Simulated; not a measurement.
# F2Pb4O2Cl2, a composed functional: a self-consistent calculation at fixed positions

Program: an electronic-structure code (development build), plane waves with its own PAW datasets. The cell is a crystal's, with a point defect. It was generated, and needn't be a real material.

## Input

Lengths are in Å, energies in eV and positions fractional. Keys for the starting density, mixing and convergence are left out.

```yaml
crystal:
  lattice:
    - [-5.86661, -0.053854, -0.076171]
    - [-0.053618, -5.769185, 0.047335]
    - [0.109845, 2.832764, 6.437829]
  atoms:
    - { symbol: F, position: [0.492959, 0.245888, 0.491865] }
    - { symbol: Pb, position: [0.496383, 0.752515, 0.502031] }
    - { symbol: O, position: [0.001851, 0.259664, 0.503738] }
    - { symbol: O, position: [0.006589, 0.756502, 0.509857] }
    - { symbol: Cl, position: [0.770252, 0.240462, 0.996371] }
    - { symbol: Cl, position: [0.222875, 0.75294, 0.99918] }
    - { symbol: Pb, position: [0.776212, 0.897675, 0.288803] }
    - { symbol: Pb, position: [0.214373, 0.38801, 0.287964] }
    - { symbol: Pb, position: [0.784834, 0.603025, 0.706061] }
    - { symbol: F, position: [0.217032, 0.107416, 0.707278] }
kpoints:
  mp_grid: { grid: [3, 4, 3], shift: [0.0, 0.0, 0.0] }
magnetization:
  spin_polarized: false
scf:
  occupations: { method: tetrahedron }
  lower_state_search: "off"
hamiltonian:
  pseudopotentials: { kind: paw }
  xc:
    exchange: { pbe: { weight: 1.0, kappa: 0.54, mu: 0.1515 } }
    correlation: pbe
total_charge: -1
basis:
  ecutwfc: 420
```

## Result

- Free energy: -51964.2453 eV per cell, -5196.4245 eV per atom (its zero depends on the PAW datasets)
- Valence electrons: 97
- k-points at the start of the run: 19
- Spin: not polarised

Electrons near each atom are the smooth valence density's integral over a sphere (radii in Å: F 0.96, Pb 1.40, O 0.95, Cl 1.28). The spheres may overlap, only waves up to 11 Å⁻¹ are summed, and the values aren't ionic charges.

| Atom | Electrons |
|---|---|
| F 1 | 6.64 |
| Pb 2 | 12.25 |
| O 3 | 5.48 |
| O 4 | 5.50 |
| Cl 5 | 6.13 |
| Cl 6 | 6.13 |
| Pb 7 | 12.00 |
| Pb 8 | 12.00 |
| Pb 9 | 12.04 |
| F 10 | 6.56 |

Long-wave Fourier components of the smooth valence density, as its integral over the cell times exp(-iG·r), in electrons:

| h k l | d, Å | Re | Im |
|---|---|---|---|
| 0 0 1 | 6.459 | -28.3 | -4.52 |
| 1 0 0 | 5.864 | 3.26 | 3.85 |
| 0 1 0 | 5.300 | -2.49 | 6.38 |
| 0 1 -1 | 5.234 | 4.48 | -1.29 |
| 1 0 -1 | 4.399 | 8.61 | -0.59 |
| 1 0 1 | 4.287 | 2.05 | 0.01 |
| 1 1 -1 | 3.960 | -9.67 | 1.44 |
| 1 1 0 | 3.945 | -12.6 | -0.56 |
| 1 -1 0 | 3.919 | 10.1 | 5.50 |
| 1 -1 1 | 3.853 | 12.1 | -5.66 |
| 0 1 1 | 3.478 | -1.49 | -5.40 |
| 0 1 -2 | 3.424 | -0.22 | 0.49 |
| 0 0 2 | 3.230 | 4.85 | 0.17 |
| 1 -1 -1 | 3.005 | -31.8 | -0.61 |

This state isn't known to be the ground state.
